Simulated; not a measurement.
# Cu3SbS4, r2SCAN: a self-consistent calculation at fixed positions

Program: an electronic-structure code (development build), plane waves with its own PAW datasets. The cell matches entry 9011133 of the Crystallography Open Database, at 1.009 times its volume per atom.

## Input

Lengths are in Å, energies in eV and positions fractional. Keys for the starting density, mixing and convergence are left out.

```yaml
crystal:
  lattice:
    - [-2.70021745, 2.70021745, 5.39241196]
    - [2.70021745, -2.70021745, 5.39241196]
    - [2.70021745, 2.70021745, -5.39241196]
  atoms:
    - { symbol: Cu, position: [0.5, 0.5, 0.0] }
    - { symbol: Cu, position: [0.75, 0.25, 0.5] }
    - { symbol: Cu, position: [0.25, 0.75, 0.5] }
    - { symbol: Sb, position: [0.0, 0.0, 0.0] }
    - { symbol: S, position: [0.387, 0.387, 0.51] }
    - { symbol: S, position: [0.613, 0.123, 0.0] }
    - { symbol: S, position: [0.877, 0.877, 0.49] }
    - { symbol: S, position: [0.123, 0.613, 0.0] }
kpoints:
  mp_grid: { grid: [4, 4, 5], shift: [0.0, 0.0, 0.0] }
magnetization:
  spin_polarized: true
scf:
  occupations: { method: fermi_dirac, width: 0.1275 }
hamiltonian:
  pseudopotentials: { kind: paw }
  xc: r2scan
basis:
  ecutwfc: 500
```

## Result

- Free energy: -30018.5689 eV per cell, -3752.3211 eV per atom (its zero depends on the PAW datasets)
- Energy extrapolated to zero smearing: -30018.5368 eV per cell
- Valence electrons: 96
- k-points at the start of the run: 27
- Spin: collinear, with every site's spin moment under 0.01 μB

Electrons near each atom are the smooth valence density's integral over a sphere (radii in Å: Cu 1.40, Sb 1.40, S 1.32). The spheres may overlap, only waves up to 11 Å⁻¹ are summed, and the values aren't ionic charges.

| Atom | Electrons |
|---|---|
| Cu 1 | 18.63 |
| Cu 2 | 18.80 |
| Cu 3 | 18.80 |
| Sb 4 | 13.20 |
| S 5 | 5.46 |
| S 6 | 5.46 |
| S 7 | 5.46 |
| S 8 | 5.46 |

Long-wave Fourier components of the smooth valence density, as its integral over the cell times exp(-iG·r), in electrons:

| h k l | d, Å | Re | Im |
|---|---|---|---|
| 1 1 -1 | 5.392 | -6.73 | 0.00 |
| 0 1 0 | 4.829 | -5.66 | 0.00 |
| 0 1 -1 | 4.829 | -5.66 | 0.00 |
| 1 0 0 | 4.829 | -5.66 | 0.00 |
| 1 0 -1 | 4.829 | -5.66 | 0.00 |
| 0 0 1 | 3.819 | -5.68 | 0.00 |
| 1 -1 0 | 3.819 | -5.68 | 0.00 |
| 0 2 -1 | 3.116 | 53.5 | -11.1 |
| 1 1 0 | 3.116 | 53.5 | 11.1 |
| 1 1 -2 | 3.116 | 53.5 | 11.1 |
| 2 0 -1 | 3.116 | 53.5 | -11.1 |
| 1 2 -2 | 2.993 | -5.66 | 0.00 |
| 1 2 -1 | 2.993 | -5.66 | 0.00 |
| 2 1 -2 | 2.993 | -5.66 | 0.00 |

This state isn't known to be the ground state.
